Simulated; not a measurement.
# S2PtRb2, a composed functional: a self-consistent calculation at fixed positions

Program: an electronic-structure code (development build), plane waves with its own PAW datasets. The cell is strained, with displaced atoms. It was generated, and needn't be a real material.

## Input

Lengths are in Å, energies in eV and positions fractional. Keys for the starting density, mixing and convergence are left out.

```yaml
crystal:
  lattice:
    - [-0.007797, 0.00749, 3.631083]
    - [4.979739, -3.664835, 1.79743]
    - [5.025374, 3.715785, -1.81857]
  atoms:
    - { symbol: S, position: [0.68788, 0.817105, 0.189391] }
    - { symbol: S, position: [0.3523, 0.216534, 0.794382] }
    - { symbol: Pt, position: [0.98555, 0.993399, 0.020892] }
    - { symbol: Rb, position: [0.478705, 0.671131, 0.682373] }
    - { symbol: Rb, position: [0.502519, 0.297774, 0.320204] }
kpoints:
  mp_grid: { grid: [6, 3, 3], shift: [0.5, 0.5, 0.5] }
magnetization:
  spin_polarized: false
scf:
  occupations: { method: gaussian, width: 0.0429 }
  lower_state_search: "off"
hamiltonian:
  pseudopotentials: { kind: paw }
  xc: { exchange: r2scan, correlation: pbesol }
basis:
  ecutwfc: 500
```

## Result

- Free energy: -20941.5046 eV per cell, -4188.3009 eV per atom (its zero depends on the PAW datasets)
- Energy extrapolated to zero smearing: -20941.5046 eV per cell
- Valence electrons: 48
- k-points at the start of the run: 27
- Spin: not polarised

Electrons near each atom are the smooth valence density's integral over a sphere (radii in Å: S 1.32, Pt 1.40, Rb 1.40). The spheres may overlap, only waves up to 11 Å⁻¹ are summed, and the values aren't ionic charges.

| Atom | Electrons |
|---|---|
| S 1 | 5.76 |
| S 2 | 5.51 |
| Pt 3 | 17.39 |
| Rb 4 | 7.49 |
| Rb 5 | 7.49 |

Long-wave Fourier components of the smooth valence density, as the integral over the cell of the density times exp(-iG·r), in electrons:

| h k l | d, Å | Re | Im |
|---|---|---|---|
| 0 0 1 | 5.972 | 12.9 | -1.82 |
| 0 1 0 | 5.914 | 13.3 | -0.23 |
| 0 1 1 | 5.002 | 15.2 | -2.63 |
| 0 1 -1 | 3.694 | 17.1 | 4.19 |
| 1 0 -1 | 3.418 | 8.84 | 4.09 |
| 1 1 0 | 3.409 | 10.1 | 3.79 |
| 1 0 0 | 3.264 | -0.43 | 0.87 |
| 1 1 -1 | 3.253 | 1.58 | 1.72 |
| 0 1 2 | 3.051 | 20.4 | -1.75 |
| 0 2 1 | 3.028 | 20.1 | 0.70 |
| 0 0 2 | 2.986 | 0.84 | -3.13 |
| 0 2 0 | 2.957 | 0.89 | 0.66 |
| 1 0 -2 | 2.738 | 13.9 | 3.94 |
| 1 1 1 | 2.734 | 12.3 | 1.07 |

This state isn't known to be the ground state.
